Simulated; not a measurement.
# Mo2Te3, a composed functional: a self-consistent calculation at fixed positions

Program: an electronic-structure code (development build), plane waves with its own PAW datasets. The cell is a crystal's, with a point defect. It was generated, and needn't be a real material.

## Input

Lengths are in Å, energies in eV and positions fractional. Keys for the starting density, mixing and convergence are left out.

```yaml
crystal:
  lattice:
    - [1.769714, 3.074851, -0.058666]
    - [-1.773984, 3.077316, -0.039623]
    - [-0.075566, -0.225183, 14.332662]
  atoms:
    - { symbol: Mo, position: [0.348126, 0.308241, 0.233343] }
    - { symbol: Mo, position: [0.694879, 0.677549, 0.764068] }
    - { symbol: Te, position: [0.333257, 0.409253, 0.621952] }
    - { symbol: Te, position: [0.481806, 0.242099, 0.883837] }
    - { symbol: Te, position: [0.706504, 0.667931, 0.378486] }
kpoints:
  mp_grid: { grid: [6, 6, 2], shift: [0.0, 0.5, 0.0] }
magnetization:
  spin_polarized: false
scf:
  occupations: { method: fermi_dirac }
  lower_state_search: "off"
hamiltonian:
  pseudopotentials: { kind: paw }
  xc: { exchange: rpbe, correlation: lda }
basis:
  ecutwfc: 420
```

## Result

- Free energy: -31161.3502 eV per cell, -6232.2700 eV per atom (its zero depends on the PAW datasets)
- Energy extrapolated to zero smearing: -31161.3050 eV per cell
- Valence electrons: 76
- k-points at the start of the run: 36
- Spin: not polarised

Electrons near each atom are the smooth valence density's integral over a sphere (radii in Å: Mo 1.40, Te 1.40). The spheres may overlap, only waves up to 11 Å⁻¹ are summed, and the values aren't ionic charges.

| Atom | Electrons |
|---|---|
| Mo 1 | 12.19 |
| Mo 2 | 12.68 |
| Te 3 | 14.14 |
| Te 4 | 14.34 |
| Te 5 | 14.08 |

Long-wave Fourier components of the smooth valence density, as its integral over the cell times exp(-iG·r), in electrons:

| h k l | d, Å | Re | Im |
|---|---|---|---|
| 0 0 1 | 14.327 | -8.23 | 10.4 |
| 0 0 2 | 7.163 | -21.7 | 13.9 |
| 0 0 3 | 4.776 | 3.30 | 10.1 |
| 0 0 4 | 3.582 | -15.1 | 2.91 |
| 1 1 0 | 3.075 | -18.7 | 13.1 |
| 0 1 0 | 3.072 | -18.7 | -6.56 |
| 1 0 0 | 3.068 | -24.2 | 0.98 |
| 1 1 -1 | 3.026 | 8.65 | 3.04 |
| 1 0 -1 | 3.016 | -1.63 | 4.64 |
| 0 1 -1 | 3.008 | 7.41 | -6.67 |
| 0 1 1 | 3.000 | 10.3 | -12.0 |
| 1 1 1 | 2.987 | -2.40 | 7.11 |
| 1 0 1 | 2.985 | -3.18 | -7.37 |
| 0 0 5 | 2.865 | 12.9 | -4.41 |

This state isn't known to be the ground state.
